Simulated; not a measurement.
# Ir4Zr2, PBE: a self-consistent calculation at fixed positions

Program: an electronic-structure code (development build), plane waves with its own PAW datasets. The cell is a known structure type with other elements put in, at an estimated volume. It was generated, and needn't be a real material.

## Input

Lengths are in Å, energies in eV and positions fractional. Keys for the starting density, mixing and convergence are left out.

```yaml
crystal:
  lattice:
    - [0.0, 3.546278, 3.546278]
    - [3.546278, 0.0, 3.546278]
    - [3.546278, 3.546278, 0.0]
  atoms:
    - { symbol: Ir, position: [0.625, 0.625, 0.625] }
    - { symbol: Ir, position: [0.125, 0.625, 0.625] }
    - { symbol: Ir, position: [0.625, 0.625, 0.125] }
    - { symbol: Ir, position: [0.625, 0.125, 0.625] }
    - { symbol: Zr, position: [0.0, 0.0, 0.0] }
    - { symbol: Zr, position: [0.25, 0.25, 0.25] }
kpoints:
  mp_grid: { grid: [5, 5, 5], shift: [0.0, 0.0, 0.0] }
magnetization:
  spin_polarized: false
scf:
  occupations: { method: fermi_dirac, width: 0.0473 }
  lower_state_search: "off"
hamiltonian:
  pseudopotentials: { kind: paw }
  xc: pbe
basis:
  ecutwfc: 420
```

## Result

- Free energy: -56111.4440 eV per cell, -9351.9073 eV per atom (its zero depends on the PAW datasets)
- Energy extrapolated to zero smearing: -56111.4293 eV per cell
- Valence electrons: 92
- k-points at the start of the run: 10
- Spin: not polarised

Electrons near each atom are the smooth valence density's integral over a sphere (radii in Å: Ir 1.40, Zr 1.40). The spheres may overlap, only waves up to 11 Å⁻¹ are summed, and the values aren't ionic charges.

| Atom | Electrons |
|---|---|
| Ir 1 | 16.70 |
| Ir 2 | 16.70 |
| Ir 3 | 16.70 |
| Ir 4 | 16.70 |
| Zr 5 | 10.28 |
| Zr 6 | 10.28 |

Long-wave Fourier components of the smooth valence density, as its integral over the cell times exp(-iG·r), in electrons:

| h k l | d, Å | Re | Im |
|---|---|---|---|
| 0 0 1 | 4.095 | -9.85 | 9.85 |
| 0 1 0 | 4.095 | -9.85 | 9.85 |
| 1 0 0 | 4.095 | -9.85 | 9.85 |
| 1 1 1 | 4.095 | -9.85 | -9.85 |
| 1 2 1 | 2.508 | 9.21 | 0.00 |
| 2 1 1 | 2.508 | 9.21 | 0.00 |
| 0 1 -1 | 2.508 | 9.21 | 0.00 |
| 1 0 -1 | 2.508 | 9.21 | 0.00 |
| 1 1 2 | 2.508 | 9.21 | 0.00 |
| 1 -1 0 | 2.508 | 9.21 | 0.00 |
| 0 1 2 | 2.139 | 12.6 | 12.6 |
| 0 2 1 | 2.139 | 12.6 | 12.6 |
| 1 0 2 | 2.139 | 12.6 | 12.6 |
| 1 1 -1 | 2.139 | 12.6 | -12.6 |

This state isn't known to be the ground state.
